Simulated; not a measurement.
# O2TmRb, r2SCAN: a self-consistent calculation at fixed positions

Program: an electronic-structure code (development build), plane waves with its own PAW datasets. The cell is strained, with displaced atoms. It was generated, and needn't be a real material.

## Input

Lengths are in Å, energies in eV and positions fractional. Keys for the starting density, mixing and convergence are left out.

```yaml
crystal:
  lattice:
    - [1.715096, 3.032858, 0.037661]
    - [-1.721251, 3.036412, 0.024316]
    - [0.027138, -1.955824, 6.492228]
  atoms:
    - { symbol: O, position: [0.214636, 0.235975, 0.68873], spin: 0.0 }
    - { symbol: O, position: [0.820152, 0.814458, 0.331696], spin: 0.0 }
    - { symbol: Tm, position: [0.528938, 0.431145, 0.47681], spin: 2.0 }
    - { symbol: Rb, position: [0.921676, 0.974365, 0.002109], spin: 0.0 }
kpoints:
  mp_grid: { grid: [6, 6, 3], shift: [0.0, 0.5, 0.0] }
magnetization:
  spin_polarized: true
  magnetic_field: -18.44
scf:
  occupations: { method: fermi_dirac }
hamiltonian:
  pseudopotentials: { kind: paw }
  xc: r2scan
basis:
  ecutwfc: 500
```

## Result

- Free energy: -17343.3819 eV per cell, -4335.8455 eV per atom (its zero depends on the PAW datasets)
- Energy extrapolated to zero smearing: -17343.3811 eV per cell
- Valence electrons: 44
- k-points at the start of the run: 54
- Spin: collinear
- Total spin moment of the cell: about -2.0 μB

Electrons near each atom are the smooth valence density's integral over a sphere (radii in Å: O 0.95, Tm 1.40, Rb 1.40). The spheres may overlap, only waves up to 11 Å⁻¹ are summed, and the values aren't ionic charges. The spin moments are the program's own, from other spheres that don't overlap.

| Atom | Electrons | Spin moment, μB |
|---|---|---|
| O 1 | 5.63 | -0.04 |
| O 2 | 5.80 | -0.02 |
| Tm 3 | 21.02 | -1.89 |
| Rb 4 | 7.54 | 0.00 |

Long-wave Fourier components of the smooth valence density, as the integral over the cell of the density times exp(-iG·r), in electrons:

| h k l | d, Å | Re | Im |
|---|---|---|---|
| 0 0 1 | 6.512 | -18.2 | -2.67 |
| 0 0 2 | 3.256 | 14.2 | 5.34 |
| 1 1 -1 | 2.989 | -13.4 | 1.17 |
| 1 0 0 | 2.961 | -8.64 | 4.43 |
| 0 1 0 | 2.960 | -7.78 | -6.16 |
| 1 1 0 | 2.915 | 10.8 | 8.26 |
| 0 1 -1 | 2.859 | 9.74 | 5.80 |
| 1 0 -1 | 2.843 | 8.93 | -2.59 |
| 1 0 1 | 2.568 | 22.9 | 0.00 |
| 0 1 1 | 2.556 | 21.2 | 6.75 |
| 1 1 -2 | 2.554 | 24.4 | 0.39 |
| 1 1 1 | 2.421 | -3.92 | -5.62 |
| 0 1 -2 | 2.372 | -5.96 | -1.50 |
| 1 0 -2 | 2.354 | -5.43 | 7.51 |

This state isn't known to be the ground state. An open f shell has many self-consistent states, and a run often ends in a higher one.
